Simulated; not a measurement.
# NdBr, HSE06: a self-consistent calculation at fixed positions

Program: an electronic-structure code (development build), plane waves with its own PAW datasets. The cell is a known structure type with other elements put in, at an estimated volume. It was generated, and needn't be a real material.

## Input

Lengths are in Å, energies in eV and positions fractional. Keys for the starting density, mixing and convergence are left out.

```yaml
crystal:
  lattice:
    - [0.0, 3.048597, 3.048597]
    - [3.048597, 0.0, 3.048597]
    - [3.048597, 3.048597, 0.0]
  atoms:
    - { symbol: Nd, position: [0.0, 0.0, 0.0] }
    - { symbol: Br, position: [0.5, 0.5, 0.5] }
kpoints:
  mp_grid: { grid: [3, 3, 3], shift: [0, 0, 0] }
magnetization:
  spin_polarized: false
scf:
  occupations: { method: fermi_dirac }
hamiltonian:
  pseudopotentials: { kind: paw }
  xc: hse06
basis:
  ecutwfc: 420
```

## Result

The hybrid ran on the mesh above. Its free energy and density were then corrected to a 5×5×5 mesh, by adding the change that a PBE run showed between the two meshes.

- Free energy: -10117.8780 eV per cell, -5058.9390 eV per atom (its zero depends on the PAW datasets)
- Valence electrons: 21
- Spin: not polarised

Electrons near each atom are the smooth valence density's integral over a sphere (radii in Å: Nd 1.40, Br 1.40). The spheres may overlap, only waves up to 11 Å⁻¹ are summed, and the values aren't ionic charges.

| Atom | Electrons |
|---|---|
| Nd 1 | 11.64 |
| Br 2 | 6.21 |

Long-wave Fourier components of the smooth valence density, as its integral over the cell times exp(-iG·r), in electrons:

| h k l | d, Å | Re | Im |
|---|---|---|---|
| 0 0 1 | 3.520 | 4.28 | 0.00 |
| 0 1 0 | 3.520 | 4.27 | 0.00 |
| 1 0 0 | 3.520 | 4.27 | 0.00 |
| 1 1 1 | 3.520 | 4.28 | 0.00 |
| 0 1 1 | 3.049 | 9.65 | 0.00 |
| 1 0 1 | 3.049 | 9.70 | 0.00 |
| 1 1 0 | 3.049 | 9.67 | 0.00 |
| 0 1 -1 | 2.156 | 5.01 | 0.00 |
| 1 0 -1 | 2.156 | 5.04 | 0.00 |
| 1 1 2 | 2.156 | 5.05 | 0.00 |
| 1 2 1 | 2.156 | 5.04 | 0.00 |
| 1 -1 0 | 2.156 | 5.02 | 0.00 |
| 2 1 1 | 2.156 | 5.01 | 0.00 |
| 1 1 -1 | 1.838 | 2.19 | 0.00 |

A later search on this cell and these settings reached a lower state, so the state above isn't the ground state.
